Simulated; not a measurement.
# Te4Au2Cl2, PBE: a self-consistent calculation at fixed positions

Program: an electronic-structure code (development build), plane waves with its own PAW datasets. The cell is a slab in vacuum. It was generated, and needn't be a real material.

## Input

Lengths are in Å, energies in eV and positions fractional. Keys for the starting density, mixing and convergence are left out.

```yaml
crystal:
  lattice:
    - [6.338219, 0.0, 0.0]
    - [0.027012, 8.665726, 0.0]
    - [0.0, 0.0, 20.21210185]
  atoms:
    - { symbol: Te, position: [0.856915, 0.956976, 0.50048179] }
    - { symbol: Te, position: [0.279848, 0.445843, 0.45684241] }
    - { symbol: Te, position: [0.26905, 0.061204, 0.45611041] }
    - { symbol: Te, position: [0.870484, 0.564144, 0.50198972] }
    - { symbol: Au, position: [0.988637, 0.762781, 0.59044834] }
    - { symbol: Au, position: [0.300686, 0.266944, 0.56118284] }
    - { symbol: Cl, position: [0.447266, 0.756778, 0.54708845] }
    - { symbol: Cl, position: [0.690725, 0.239828, 0.40955166] }
kpoints:
  mp_grid: { grid: [3, 2, 1], shift: [0.5, 0.5, 0.0] }
magnetization:
  spin_polarized: false
scf:
  occupations: { method: fermi_dirac }
hamiltonian:
  pseudopotentials: { kind: paw }
  xc: pbe
basis:
  ecutwfc: 420
efield:
  axis: 3
  dipole_correction: true
```

## Result

- Free energy: -56374.9843 eV per cell, -7046.8730 eV per atom (its zero depends on the PAW datasets)
- Energy extrapolated to zero smearing: -56374.9022 eV per cell
- Valence electrons: 116
- k-points at the start of the run: 3
- Spin: not polarised

Electrons near each atom are the smooth valence density's integral over a sphere (radii in Å: Te 1.40, Au 1.40, Cl 1.28). The spheres may overlap, only waves up to 11 Å⁻¹ are summed, and the values aren't ionic charges.

| Atom | Electrons |
|---|---|
| Te 1 | 13.92 |
| Te 2 | 13.90 |
| Te 3 | 13.87 |
| Te 4 | 13.93 |
| Au 5 | 17.76 |
| Au 6 | 17.70 |
| Cl 7 | 6.10 |
| Cl 8 | 6.08 |

Long-wave Fourier components of the smooth valence density, as its integral over the cell times exp(-iG·r), in electrons:

| h k l | d, Å | Re | Im |
|---|---|---|---|
| 0 0 1 | 20.212 | -108 | 7.10 |
| 0 0 2 | 10.106 | 84.9 | -11.5 |
| 0 1 0 | 8.666 | 0.65 | -0.70 |
| 0 1 1 | 7.965 | -11.7 | 0.81 |
| 0 1 -1 | 7.965 | 10.7 | 1.26 |
| 0 0 3 | 6.737 | -55.1 | 11.5 |
| 0 1 2 | 6.578 | 18.1 | -1.22 |
| 0 1 -2 | 6.578 | -18.0 | -2.19 |
| 1 0 0 | 6.338 | 17.4 | -17.3 |
| 1 0 1 | 6.048 | -14.3 | 23.7 |
| 1 0 -1 | 6.048 | -17.2 | 8.36 |
| 1 0 2 | 5.370 | 9.82 | -24.3 |
| 1 0 -2 | 5.370 | 13.3 | -0.05 |
| 0 1 3 | 5.319 | -17.9 | 1.16 |

This state isn't known to be the ground state.
